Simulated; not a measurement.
# In2Hg4Si4, r2SCAN: a self-consistent calculation at fixed positions

Program: an electronic-structure code (development build), plane waves with its own PAW datasets. The cell is a known structure type with other elements put in, then strained and with its atoms displaced. It was generated, and needn't be a real material.

## Input

Lengths are in Å, energies in eV and positions fractional. Keys for the starting density, mixing and convergence are left out.

```yaml
crystal:
  lattice:
    - [7.348905, 0.034347, 0.026815]
    - [0.034347, 7.157722, -0.104589]
    - [0.015533, -0.060585, 4.307981]
  atoms:
    - { symbol: In, position: [0.991558, 0.001106, 0.036618] }
    - { symbol: In, position: [0.498548, 0.505586, 0.009129] }
    - { symbol: Hg, position: [0.171204, 0.686114, 0.481289] }
    - { symbol: Hg, position: [0.325111, 0.158204, 0.495798] }
    - { symbol: Hg, position: [0.843219, 0.302909, 0.508606] }
    - { symbol: Hg, position: [0.653985, 0.846042, 0.500856] }
    - { symbol: Si, position: [0.386162, 0.865046, 0.021144] }
    - { symbol: Si, position: [0.115135, 0.401106, 0.007835] }
    - { symbol: Si, position: [0.625389, 0.129151, 0.03263] }
    - { symbol: Si, position: [0.850865, 0.627964, 0.998073] }
kpoints:
  mp_grid: { grid: [3, 3, 4], shift: [0.0, 0.5, 0.0] }
magnetization:
  spin_polarized: false
scf:
  occupations: { method: fermi_dirac }
  lower_state_search: "off"
hamiltonian:
  pseudopotentials: { kind: paw }
  xc: r2scan
basis:
  ecutwfc: 500
```

## Result

- Free energy: -69086.5665 eV per cell, -6908.6567 eV per atom (its zero depends on the PAW datasets)
- Energy extrapolated to zero smearing: -69086.5040 eV per cell
- Valence electrons: 122
- k-points at the start of the run: 19
- Spin: not polarised

Electrons near each atom are the smooth valence density's integral over a sphere (radii in Å: In 1.40, Hg 1.40, Si 1.40). The spheres may overlap, only waves up to 11 Å⁻¹ are summed, and the values aren't ionic charges.

| Atom | Electrons |
|---|---|
| In 1 | 11.36 |
| In 2 | 11.42 |
| Hg 3 | 18.57 |
| Hg 4 | 18.56 |
| Hg 5 | 18.57 |
| Hg 6 | 18.60 |
| Si 7 | 3.08 |
| Si 8 | 3.00 |
| Si 9 | 3.05 |
| Si 10 | 3.02 |

Long-wave Fourier components of the smooth valence density, as its integral over the cell times exp(-iG·r), in electrons:

| h k l | d, Å | Re | Im |
|---|---|---|---|
| 1 0 0 | 7.348 | -0.28 | -0.95 |
| 0 1 0 | 7.155 | 6.72 | 0.11 |
| 1 1 0 | 5.151 | 2.99 | -1.85 |
| 1 -1 0 | 5.102 | -3.00 | 5.08 |
| 0 0 1 | 4.306 | -35.1 | -4.85 |
| 0 1 -1 | 3.737 | -8.12 | 2.81 |
| 1 0 1 | 3.728 | -2.87 | 0.89 |
| 1 0 -1 | 3.704 | 1.99 | 3.68 |
| 2 0 0 | 3.674 | -9.78 | 0.46 |
| 0 1 1 | 3.644 | -4.47 | -0.39 |
| 0 2 0 | 3.578 | -14.6 | -2.00 |
| 1 -1 1 | 3.333 | 27.9 | -3.23 |
| 1 1 -1 | 3.329 | 22.0 | 4.31 |
| 2 1 0 | 3.281 | 35.7 | 0.86 |

This state isn't known to be the ground state.
